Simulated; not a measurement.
# Os8Se15, LDA: a self-consistent calculation at fixed positions

Program: an electronic-structure code (development build), plane waves with its own PAW datasets. The cell is a crystal's, with a point defect. It was generated, and needn't be a real material. It carries a charge of -1 e.

## Input

Lengths are in Å, energies in eV and positions fractional. Keys for the starting density, mixing and convergence are left out.

```yaml
crystal:
  lattice:
    - [12.182244, 0.010567, -0.002493]
    - [0.005283, 6.078047, 0.004374]
    - [-0.001247, 0.004374, 6.102143]
  atoms:
    - { symbol: Os, position: [0.991946, 0.021892, 0.024726] }
    - { symbol: Os, position: [0.513016, 0.035071, 0.001329] }
    - { symbol: Os, position: [0.255179, 0.021514, 0.492484] }
    - { symbol: Os, position: [0.728672, 0.016975, 0.52124] }
    - { symbol: Os, position: [0.24186, 0.518394, 0.017182] }
    - { symbol: Os, position: [0.747274, 0.488796, 0.033525] }
    - { symbol: Os, position: [0.011374, 0.473023, 0.543642] }
    - { symbol: Os, position: [0.524822, 0.521793, 0.458394] }
    - { symbol: Se, position: [0.206396, 0.362017, 0.375387] }
    - { symbol: Se, position: [0.719398, 0.386171, 0.411619] }
    - { symbol: Se, position: [0.037378, 0.599171, 0.895716] }
    - { symbol: Se, position: [0.55339, 0.598043, 0.876791] }
    - { symbol: Se, position: [0.462604, 0.1093, 0.586549] }
    - { symbol: Se, position: [0.952105, 0.091629, 0.59678] }
    - { symbol: Se, position: [0.275225, 0.925405, 0.082828] }
    - { symbol: Se, position: [0.806767, 0.899304, 0.100155] }
    - { symbol: Se, position: [0.309263, 0.592131, 0.589324] }
    - { symbol: Se, position: [0.814556, 0.639108, 0.604853] }
    - { symbol: Se, position: [0.947005, 0.377898, 0.134614] }
    - { symbol: Se, position: [0.031917, 0.874225, 0.412268] }
    - { symbol: Se, position: [0.552286, 0.880993, 0.32099] }
    - { symbol: Se, position: [0.198966, 0.135425, 0.926998] }
    - { symbol: Se, position: [0.686141, 0.08589, 0.895051] }
kpoints:
  mp_grid: { grid: [2, 3, 3], shift: [0.0, 0.0, 0.5] }
magnetization:
  spin_polarized: false
scf:
  occupations: { method: fermi_dirac }
  lower_state_search: "off"
hamiltonian:
  pseudopotentials: { kind: paw }
  xc: lda
total_charge: -1
basis:
  ecutwfc: 420
```

## Result

- Free energy: -169667.5357 eV per cell, -7376.8494 eV per atom (its zero depends on the PAW datasets)
- Energy extrapolated to zero smearing: -169667.4197 eV per cell
- Valence electrons: 369
- k-points at the start of the run: 10
- Spin: not polarised

Electrons near each atom are the smooth valence density's integral over a sphere (radii in Å: Os 1.40, Se 1.40). The spheres may overlap, only waves up to 11 Å⁻¹ are summed, and the values aren't ionic charges.

| Atom | Electrons |
|---|---|
| Os 1 | 14.98 |
| Os 2 | 15.07 |
| Os 3 | 14.85 |
| Os 4 | 14.98 |
| Os 5 | 14.83 |
| Os 6 | 14.81 |
| Os 7 | 15.02 |
| Os 8 | 14.74 |
| Se 9 | 15.55 |
| Se 10 | 15.56 |
| Se 11 | 15.39 |
| Se 12 | 14.90 |
| Se 13 | 15.08 |
| Se 14 | 15.67 |
| Se 15 | 16.05 |
| Se 16 | 15.33 |
| Se 17 | 15.08 |
| Se 18 | 15.21 |
| Se 19 | 15.41 |
| Se 20 | 15.60 |
| Se 21 | 15.60 |
| Se 22 | 16.10 |
| Se 23 | 15.66 |

Long-wave Fourier components of the smooth valence density, as the integral over the cell of the density times exp(-iG·r), in electrons:

| h k l | d, Å | Re | Im |
|---|---|---|---|
| 1 0 0 | 12.182 | 16.9 | 11.6 |
| 0 0 1 | 6.102 | -8.31 | -3.72 |
| 2 0 0 | 6.091 | -7.87 | -15.8 |
| 0 1 0 | 6.078 | 14.5 | -3.03 |
| 1 0 -1 | 5.457 | 8.84 | 4.38 |
| 1 0 1 | 5.455 | 8.10 | -4.46 |
| 1 1 0 | 5.442 | -16.5 | -7.81 |
| 1 -1 0 | 5.435 | -5.76 | 7.66 |
| 2 0 -1 | 4.312 | -7.37 | -22.8 |
| 2 0 1 | 4.310 | -14.3 | -3.44 |
| 0 1 1 | 4.309 | 12.2 | -3.45 |
| 2 1 0 | 4.306 | -1.52 | 13.6 |
| 0 1 -1 | 4.303 | 12.7 | 11.0 |
| 2 -1 0 | 4.299 | 13.7 | -8.00 |

This state isn't known to be the ground state.
